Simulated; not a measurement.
# Ba4H4I4Ti2Si2Tb2, a composed functional: a self-consistent calculation at fixed positions

Program: an electronic-structure code (development build), plane waves with its own PAW datasets. The cell is a stack of two films. It was generated, and needn't be a real material.

## Input

Lengths are in Å, energies in eV and positions fractional. Keys for the starting density, mixing and convergence are left out.

```yaml
crystal:
  lattice:
    - [7.925356, -0.172771, -0.013726]
    - [-0.117699, 5.176114, 0.036723]
    - [-0.022834, 0.089677, 12.92133]
  atoms:
    - { symbol: Ba, position: [0.444663, 0.87498, 0.264774] }
    - { symbol: Ba, position: [0.44707, 0.890606, 0.603605] }
    - { symbol: Ba, position: [0.029106, 0.382224, 0.10074] }
    - { symbol: Ba, position: [0.019423, 0.376239, 0.44346] }
    - { symbol: H, position: [0.245867, 0.817197, 0.090347] }
    - { symbol: H, position: [0.248675, 0.846694, 0.442826] }
    - { symbol: H, position: [0.245712, 0.372562, 0.266504] }
    - { symbol: H, position: [0.234212, 0.376963, 0.629609] }
    - { symbol: I, position: [0.906192, 0.86859, 0.276102] }
    - { symbol: I, position: [0.907536, 0.861599, 0.618882] }
    - { symbol: I, position: [0.568114, 0.373225, 0.084578] }
    - { symbol: I, position: [0.558645, 0.327337, 0.438161] }
    - { symbol: Ti, position: [0.336296, 0.285945, 0.894464] }
    - { symbol: Ti, position: [0.319719, 0.823751, 0.894911] }
    - { symbol: Si, position: [0.584892, 0.093713, 0.783576] }
    - { symbol: Si, position: [0.120345, 0.545976, 0.784121] }
    - { symbol: Tb, position: [0.993784, 0.088711, 0.797598] }
    - { symbol: Tb, position: [0.694667, 0.556998, 0.788661] }
kpoints:
  mp_grid: { grid: [3, 4, 2], shift: [0.5, 0.0, 0.5] }
magnetization:
  spin_polarized: false
scf:
  occupations: { method: fermi_dirac }
  lower_state_search: "off"
hamiltonian:
  pseudopotentials: { kind: paw }
  xc: { exchange: { pbe: 0.23, b88: 0.77 }, correlation: lyp }
basis:
  ecutwfc: 420
```

## Result

- Free energy: -80220.2146 eV per cell, -4456.6786 eV per atom (its zero depends on the PAW datasets)
- Energy extrapolated to zero smearing: -80219.7253 eV per cell
- Valence electrons: 182
- k-points at the start of the run: 12
- Spin: not polarised

Electrons near each atom are the smooth valence density's integral over a sphere (radii in Å: Ba 1.40, H 0.66, I 1.40, Ti 1.40, Si 1.40, Tb 1.40). The spheres may overlap, only waves up to 11 Å⁻¹ are summed, and the values aren't ionic charges.

| Atom | Electrons |
|---|---|
| Ba 1 | 7.31 |
| Ba 2 | 7.43 |
| Ba 3 | 7.31 |
| Ba 4 | 7.31 |
| H 5 | 0.61 |
| H 6 | 0.63 |
| H 7 | 0.62 |
| H 8 | 0.59 |
| I 9 | 15.18 |
| I 10 | 15.28 |
| I 11 | 15.14 |
| I 12 | 15.20 |
| Ti 13 | 10.96 |
| Ti 14 | 10.89 |
| Si 15 | 3.53 |
| Si 16 | 3.38 |
| Tb 17 | 17.10 |
| Tb 18 | 17.00 |

Long-wave Fourier components of the smooth valence density, as its integral over the cell times exp(-iG·r), in electrons:

| h k l | d, Å | Re | Im |
|---|---|---|---|
| 0 0 1 | 12.920 | 3.58 | 24.0 |
| 1 0 0 | 7.919 | -1.33 | 14.1 |
| 1 0 -1 | 6.761 | -9.81 | -23.3 |
| 1 0 1 | 6.743 | -8.50 | -7.11 |
| 0 0 2 | 6.460 | -21.6 | 18.6 |
| 0 1 0 | 5.172 | 2.65 | -5.78 |
| 1 0 -2 | 5.013 | -37.7 | -11.2 |
| 1 0 2 | 4.998 | -11.0 | -22.8 |
| 0 1 1 | 4.825 | -16.0 | -4.35 |
| 0 1 -1 | 4.779 | -7.38 | -16.9 |
| 1 -1 0 | 4.421 | 29.9 | -23.4 |
| 0 0 3 | 4.307 | -23.3 | -10.0 |
| 1 1 0 | 4.245 | 20.6 | 4.81 |
| 1 -1 -1 | 4.201 | 2.97 | -15.0 |

This state isn't known to be the ground state.
